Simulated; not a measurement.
# Cu4Sc4O8, PBE +U: a self-consistent calculation at fixed positions

Program: an electronic-structure code (development build), plane waves with its own PAW datasets. The cell matches entry 4000164 of the Crystallography Open Database, at 1.038 times its volume per atom.

## Input

Lengths are in Å, energies in eV and positions fractional. Keys for the starting density, mixing and convergence are left out.

```yaml
crystal:
  lattice:
    - [3.26765927, 0.0, 11.55501014]
    - [-1.63382963, 2.82987898, 0.0]
    - [3.26765927, 0.0, -11.55501014]
  atoms:
    - { symbol: Cu, position: [0.29165, 0.6667, 0.04165] }
    - { symbol: Cu, position: [0.79165, 0.6667, 0.54165] }
    - { symbol: Cu, position: [0.2083, 0.3333, 0.4583] }
    - { symbol: Cu, position: [0.7083, 0.3333, 0.9583] }
    - { symbol: Sc, position: [0.0, 0.0, 0.0] }
    - { symbol: Sc, position: [0.5, 0.0, 0.5] }
    - { symbol: Sc, position: [0.25, 0.0, 0.75] }
    - { symbol: Sc, position: [0.75, 0.0, 0.25] }
    - { symbol: O, position: [0.211495, 0.6667, 0.121805] }
    - { symbol: O, position: [0.711495, 0.6667, 0.621805] }
    - { symbol: O, position: [0.128145, 0.3333, 0.538455] }
    - { symbol: O, position: [0.628145, 0.3333, 0.038455] }
    - { symbol: O, position: [0.371805, 0.6667, 0.961495] }
    - { symbol: O, position: [0.871805, 0.6667, 0.461495] }
    - { symbol: O, position: [0.288505, 0.3334, 0.378195] }
    - { symbol: O, position: [0.788505, 0.3334, 0.878195] }
kpoints:
  mp_grid: { grid: [4, 6, 4], shift: [0.0, 0.5, 0.0] }
magnetization:
  spin_polarized: true
scf:
  occupations: { method: methfessel_paxton, width: 0.0235 }
hamiltonian:
  pseudopotentials: { kind: paw }
  xc: pbe
  hubbard:
    projectors: all-electron-ortho-atomic
    sites: [{ species: Cu, l: d, u_eff: 3.2 }]
basis:
  ecutwfc: 420
```

## Result

- Free energy: -39599.7248 eV per cell, -2474.9828 eV per atom (its zero depends on the PAW datasets)
- Energy extrapolated to zero smearing: -39599.7248 eV per cell
- Valence electrons: 168
- k-points at the start of the run: 48
- Spin: collinear, with every site's spin moment under 0.01 μB

Electrons near each atom are the smooth valence density's integral over a sphere (radii in Å: Cu 1.40, Sc 1.40, O 0.95). The spheres may overlap, only waves up to 11 Å⁻¹ are summed, and the values aren't ionic charges.

| Atom | Electrons |
|---|---|
| Cu 1 | 18.91 |
| Cu 2 | 18.91 |
| Cu 3 | 18.91 |
| Cu 4 | 18.91 |
| Sc 5 | 9.84 |
| Sc 6 | 9.84 |
| Sc 7 | 9.84 |
| Sc 8 | 9.84 |
| O 9 | 5.74 |
| O 10 | 5.74 |
| O 11 | 5.74 |
| O 12 | 5.74 |
| O 13 | 5.74 |
| O 14 | 5.74 |
| O 15 | 5.74 |
| O 16 | 5.74 |

Long-wave Fourier components of the smooth valence density, as its integral over the cell times exp(-iG·r), in electrons:

| h k l | d, Å | Re | Im |
|---|---|---|---|
| 2 0 -2 | 5.777 | -14.4 | 0.00 |
| 4 0 -4 | 2.889 | 59.8 | 0.00 |
| 0 1 0 | 2.830 | -21.9 | 0.00 |
| 1 0 1 | 2.830 | -21.9 | -0.01 |
| 1 -1 1 | 2.830 | -21.9 | -0.01 |
| 1 -1 -1 | 2.749 | -64.0 | 0.00 |
| 1 1 -1 | 2.749 | 64.0 | 0.00 |
| 0 0 2 | 2.749 | 64.0 | 0.02 |
| 2 0 0 | 2.749 | -64.0 | -0.02 |
| 2 -1 0 | 2.749 | 64.0 | 0.02 |
| 0 1 -2 | 2.749 | -64.0 | 0.02 |
| 2 1 -2 | 2.541 | 41.5 | 0.00 |
| 2 -1 -2 | 2.541 | 41.5 | -0.01 |
| 1 0 -3 | 2.541 | 41.5 | 0.00 |

This state isn't known to be the ground state.
